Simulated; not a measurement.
# Sb2Yb6Fe, r2SCAN: a self-consistent calculation at fixed positions

Program: an electronic-structure code (development build), plane waves with its own PAW datasets. The cell is a known structure type with other elements put in, then strained and with its atoms displaced. It was generated, and needn't be a real material.

## Input

Lengths are in Å, energies in eV and positions fractional. Keys for the starting density, mixing and convergence are left out.

```yaml
crystal:
  lattice:
    - [8.069717, -0.003688, -0.004323]
    - [-4.038052, 6.999208, 0.003539]
    - [-0.002224, 0.000818, 4.159011]
  atoms:
    - { symbol: Sb, position: [0.330955, 0.668535, 0.994364] }
    - { symbol: Sb, position: [0.661941, 0.329905, 0.995855] }
    - { symbol: Yb, position: [0.234258, 0.007586, 0.003281] }
    - { symbol: Yb, position: [0.7542, 0.757488, 0.012224] }
    - { symbol: Yb, position: [0.996133, 0.245579, 0.995343] }
    - { symbol: Yb, position: [0.602795, 0.003218, 0.48889] }
    - { symbol: Yb, position: [0.396223, 0.394944, 0.508878] }
    - { symbol: Yb, position: [0.007657, 0.613423, 0.506257] }
    - { symbol: Fe, position: [0.991413, 0.996166, 0.509473] }
kpoints:
  mp_grid: { grid: [3, 3, 4], shift: [0.0, 0.5, 0.5] }
magnetization:
  spin_polarized: false
scf:
  occupations: { method: gaussian, width: 0.0104 }
  lower_state_search: standard
hamiltonian:
  pseudopotentials: { kind: paw }
  xc: r2scan
basis:
  ecutwfc: 500
```

## Result

- Free energy: -100323.3793 eV per cell, -11147.0421 eV per atom (its zero depends on the PAW datasets)
- Energy extrapolated to zero smearing: -100323.3782 eV per cell
- Valence electrons: 190
- k-points at the start of the run: 18
- Spin: not polarised

Electrons near each atom are the smooth valence density's integral over a sphere (radii in Å: Sb 1.40, Yb 1.40, Fe 1.40). The spheres may overlap, only waves up to 11 Å⁻¹ are summed, and the values aren't ionic charges.

| Atom | Electrons |
|---|---|
| Sb 1 | 13.33 |
| Sb 2 | 13.33 |
| Yb 3 | 22.13 |
| Yb 4 | 22.12 |
| Yb 5 | 22.11 |
| Yb 6 | 22.04 |
| Yb 7 | 22.04 |
| Yb 8 | 22.04 |
| Fe 9 | 15.59 |

Long-wave Fourier components of the smooth valence density, as its integral over the cell times exp(-iG·r), in electrons:

| h k l | d, Å | Re | Im |
|---|---|---|---|
| 0 1 0 | 6.997 | 13.7 | -0.32 |
| 1 -1 0 | 6.994 | 13.6 | 0.04 |
| 1 0 0 | 6.988 | 13.2 | -0.02 |
| 0 0 1 | 4.159 | 9.01 | 0.68 |
| 1 -2 0 | 4.040 | -5.52 | 4.60 |
| 1 1 0 | 4.037 | -5.48 | 8.33 |
| 2 -1 0 | 4.035 | -8.47 | -5.21 |
| 1 -1 -1 | 3.576 | 8.23 | 0.26 |
| 0 1 1 | 3.576 | 8.60 | -4.23 |
| 1 0 -1 | 3.575 | 5.57 | -1.27 |
| 0 1 -1 | 3.575 | 4.78 | 0.91 |
| 1 -1 1 | 3.573 | 8.67 | 1.20 |
| 1 0 1 | 3.573 | 10.5 | 2.33 |
| 0 2 0 | 3.499 | 8.76 | -1.62 |

This state isn't known to be the ground state.
